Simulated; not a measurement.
# S6Ag2Cl2Tl4, PBE: a self-consistent calculation at fixed positions

Program: an electronic-structure code (development build), plane waves with its own PAW datasets. The cell is a known structure type with other elements put in, then strained and with its atoms displaced. It was generated, and needn't be a real material.

## Input

Lengths are in Å, energies in eV and positions fractional. Keys for the starting density, mixing and convergence are left out.

```yaml
crystal:
  lattice:
    - [7.639873, 0.075143, 0.009599]
    - [0.038699, 3.914883, -0.030789]
    - [-2.416308, -0.105071, 10.547739]
  atoms:
    - { symbol: S, position: [0.041138, 0.254906, 0.135534] }
    - { symbol: S, position: [0.982553, 0.748958, 0.87327] }
    - { symbol: Ag, position: [0.060966, 0.287085, 0.390743] }
    - { symbol: Ag, position: [0.917831, 0.759143, 0.572393] }
    - { symbol: S, position: [0.64729, 0.286782, 0.579458] }
    - { symbol: S, position: [0.332805, 0.757767, 0.416659] }
    - { symbol: S, position: [0.192589, 0.297617, 0.636902] }
    - { symbol: S, position: [0.777815, 0.734404, 0.326009] }
    - { symbol: Cl, position: [0.638042, 0.210254, 0.888466] }
    - { symbol: Cl, position: [0.421945, 0.675489, 0.123604] }
    - { symbol: Tl, position: [0.521658, 0.23676, 0.342911] }
    - { symbol: Tl, position: [0.44381, 0.757286, 0.678463] }
    - { symbol: Tl, position: [0.183562, 0.264794, 0.909277] }
    - { symbol: Tl, position: [0.796989, 0.702328, 0.048746] }
kpoints:
  mp_grid: { grid: [3, 5, 2], shift: [0.0, 0.0, 0.0] }
magnetization:
  spin_polarized: false
scf:
  occupations: { method: fermi_dirac }
  lower_state_search: "off"
hamiltonian:
  pseudopotentials: { kind: paw }
  xc: pbe
basis:
  ecutwfc: 420
```

## Result

- Free energy: -68528.0569 eV per cell, -4894.8612 eV per atom (its zero depends on the PAW datasets)
- Energy extrapolated to zero smearing: -68527.9228 eV per cell
- Valence electrons: 140
- k-points at the start of the run: 16
- Spin: not polarised

Electrons near each atom are the smooth valence density's integral over a sphere (radii in Å: S 1.32, Ag 1.40, Cl 1.28, Tl 1.40). The spheres may overlap, only waves up to 11 Å⁻¹ are summed, and the values aren't ionic charges.

| Atom | Electrons |
|---|---|
| S 1 | 5.16 |
| S 2 | 5.35 |
| Ag 3 | 17.88 |
| Ag 4 | 17.86 |
| S 5 | 5.20 |
| S 6 | 5.22 |
| S 7 | 5.21 |
| S 8 | 5.15 |
| Cl 9 | 6.18 |
| Cl 10 | 6.13 |
| Tl 11 | 11.24 |
| Tl 12 | 11.21 |
| Tl 13 | 11.27 |
| Tl 14 | 11.20 |

Long-wave Fourier components of the smooth valence density, as its integral over the cell times exp(-iG·r), in electrons:

| h k l | d, Å | Re | Im |
|---|---|---|---|
| 0 0 1 | 10.550 | -19.3 | -1.32 |
| 1 0 0 | 7.448 | 15.2 | 1.14 |
| 1 0 -1 | 6.842 | -8.18 | 2.62 |
| 1 0 1 | 5.534 | -2.85 | 0.77 |
| 0 0 2 | 5.275 | 17.3 | 7.07 |
| 1 0 -2 | 4.841 | 8.18 | 3.37 |
| 1 0 2 | 3.915 | 30.0 | 11.6 |
| 0 1 0 | 3.914 | -8.03 | 0.03 |
| 2 0 -1 | 3.785 | -17.8 | 0.66 |
| 2 0 0 | 3.724 | 19.2 | 0.92 |
| 0 1 -1 | 3.688 | 12.1 | -4.08 |
| 0 1 1 | 3.651 | -14.1 | 3.47 |
| 0 0 3 | 3.517 | 18.6 | 2.77 |
| 1 0 -3 | 3.493 | -2.22 | -5.31 |

This state isn't known to be the ground state.
